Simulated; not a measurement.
# Mo2Ta2N2, a composed functional: a self-consistent calculation at fixed positions

Program: an electronic-structure code (development build), plane waves with its own PAW datasets. The cell is strained, with displaced atoms. It was generated, and needn't be a real material.

## Input

Lengths are in Å, energies in eV and positions fractional. Keys for the starting density, mixing and convergence are left out.

```yaml
crystal:
  lattice:
    - [3.027434, -0.032204, 0.004172]
    - [-0.032204, 3.052053, 0.002574]
    - [0.010561, 0.006516, 7.748004]
  atoms:
    - { symbol: Mo, position: [0.025304, 0.555624, 0.898353], spin: 2.0 }
    - { symbol: Mo, position: [0.541095, 0.988148, 0.108356], spin: 2.0 }
    - { symbol: Ta, position: [0.008582, 0.430078, 0.318332], spin: 0.0 }
    - { symbol: Ta, position: [0.468976, 0.985899, 0.66524], spin: 0.0 }
    - { symbol: "N", position: [0.048773, 0.537391, 0.623115], spin: 0.0 }
    - { symbol: "N", position: [0.548141, 0.968523, 0.392977], spin: 0.0 }
kpoints:
  mp_grid: { grid: [4, 4, 1], shift: [0, 0, 0] }
magnetization:
  spin_polarized: true
scf:
  occupations: { method: fermi_dirac }
hamiltonian:
  pseudopotentials: { kind: paw }
  xc:
    exchange: pbe
    correlation: pbe
    exx: { coeff: 0.322, omega: 0.1 }
basis:
  ecutwfc: 420
```

## Result

The hybrid ran on the mesh above. Its free energy and density were then corrected to a 6×6×3 mesh, by adding the change that a PBE run showed between the two meshes.

- Free energy: -30553.9847 eV per cell, -5092.3308 eV per atom (its zero depends on the PAW datasets)
- Valence electrons: 64
- k-points at the start of the run: 10
- Spin: collinear, with every site's spin moment under 0.01 μB

Electrons near each atom are the smooth valence density's integral over a sphere (radii in Å: Mo 1.40, Ta 1.40, N 1.02). The spheres may overlap, only waves up to 11 Å⁻¹ are summed, and the values aren't ionic charges.

| Atom | Electrons |
|---|---|
| Mo 1 | 13.08 |
| Mo 2 | 13.19 |
| Ta 3 | 11.64 |
| Ta 4 | 11.88 |
| N 5 | 5.26 |
| N 6 | 5.17 |

Long-wave Fourier components of the smooth valence density, as its integral over the cell times exp(-iG·r), in electrons:

| h k l | d, Å | Re | Im |
|---|---|---|---|
| 0 0 1 | 7.748 | 2.42 | -0.61 |
| 0 0 2 | 3.874 | -3.77 | -1.33 |
| 0 1 0 | 3.051 | 1.12 | 2.53 |
| 1 0 0 | 3.027 | 0.24 | -0.90 |
| 0 1 1 | 2.841 | -5.07 | -0.34 |
| 0 1 -1 | 2.838 | 3.32 | 4.64 |
| 1 0 1 | 2.822 | 4.92 | 3.21 |
| 1 0 -1 | 2.817 | -2.91 | -0.80 |
| 0 0 3 | 2.583 | 8.39 | 1.47 |
| 0 1 2 | 2.399 | 1.24 | -11.0 |
| 0 1 -2 | 2.395 | 0.12 | 14.9 |
| 1 0 2 | 2.388 | -0.85 | 14.2 |
| 1 0 -2 | 2.382 | -0.91 | -12.5 |
| 1 -1 0 | 2.172 | -21.6 | 3.48 |

This state isn't known to be the ground state.
